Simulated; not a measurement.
# Na6O5Pb, a composed functional: a self-consistent calculation at fixed positions

Program: an electronic-structure code (development build), plane waves with its own PAW datasets. The cell is strained, with displaced atoms. It was generated, and needn't be a real material.

## Input

Lengths are in Å, energies in eV and positions fractional. Keys for the starting density, mixing and convergence are left out.

```yaml
crystal:
  lattice:
    - [-0.021856, 0.0095, 5.655694]
    - [3.873489, -3.897594, 2.806056]
    - [3.835407, 3.837656, -2.836434]
  atoms:
    - { symbol: Na, position: [0.297039, 0.024859, 0.584243] }
    - { symbol: Na, position: [0.319336, 0.398178, 0.052502] }
    - { symbol: Na, position: [0.71091, 0.958104, 0.396771] }
    - { symbol: Na, position: [0.688813, 0.549643, 0.012947] }
    - { symbol: O, position: [0.985602, 0.290539, 0.309719] }
    - { symbol: O, position: [0.23577, 0.756994, 0.300198] }
    - { symbol: O, position: [0.071351, 0.687603, 0.724695] }
    - { symbol: O, position: [0.781792, 0.246762, 0.764373] }
    - { symbol: O, position: [0.435452, 0.991403, 0.940148] }
    - { symbol: Na, position: [0.781915, 0.498258, 0.531835] }
    - { symbol: Na, position: [0.239833, 0.50994, 0.497573] }
    - { symbol: Pb, position: [0.056779, 0.035046, 0.074505] }
kpoints:
  mp_grid: { grid: [4, 3, 4], shift: [0.5, 0.0, 0.5] }
magnetization:
  spin_polarized: false
scf:
  occupations: { method: fermi_dirac }
  lower_state_search: "off"
hamiltonian:
  pseudopotentials: { kind: paw }
  xc: { exchange: r2scan, correlation: pbesol }
basis:
  ecutwfc: 500
```

## Result

- Free energy: -23727.7624 eV per cell, -1977.3135 eV per atom (its zero depends on the PAW datasets)
- Energy extrapolated to zero smearing: -23727.7614 eV per cell
- Valence electrons: 98
- k-points at the start of the run: 24
- Spin: not polarised

Electrons near each atom are the smooth valence density's integral over a sphere (radii in Å: Na 1.40, O 0.95, Pb 1.40). The spheres may overlap, only waves up to 11 Å⁻¹ are summed, and the values aren't ionic charges.

| Atom | Electrons |
|---|---|
| Na 1 | 8.88 |
| Na 2 | 8.37 |
| Na 3 | 8.33 |
| Na 4 | 8.54 |
| O 5 | 5.83 |
| O 6 | 5.72 |
| O 7 | 5.63 |
| O 8 | 5.67 |
| O 9 | 5.58 |
| Na 10 | 8.66 |
| Na 11 | 8.93 |
| Pb 12 | 12.38 |

Long-wave Fourier components of the smooth valence density, as the integral over the cell of the density times exp(-iG·r), in electrons:

| h k l | d, Å | Re | Im |
|---|---|---|---|
| 0 1 0 | 5.506 | -0.98 | -3.26 |
| 0 0 1 | 5.421 | -2.48 | -4.44 |
| 1 0 -1 | 4.577 | -0.10 | 2.50 |
| 1 0 0 | 4.574 | 8.53 | -7.72 |
| 1 1 -1 | 4.560 | 8.43 | -2.86 |
| 1 1 0 | 4.543 | 4.40 | -8.78 |
| 0 1 -1 | 3.872 | 3.69 | -2.82 |
| 0 1 1 | 3.854 | 3.99 | -7.83 |
| 1 -1 0 | 2.974 | -4.06 | -2.72 |
| 1 -1 -1 | 2.970 | 2.23 | 4.78 |
| 1 2 -1 | 2.956 | 1.50 | -0.22 |
| 1 2 0 | 2.948 | -9.32 | -5.76 |
| 1 0 -2 | 2.939 | -0.44 | 1.69 |
| 1 1 -2 | 2.939 | -3.38 | -2.25 |

This state isn't known to be the ground state.
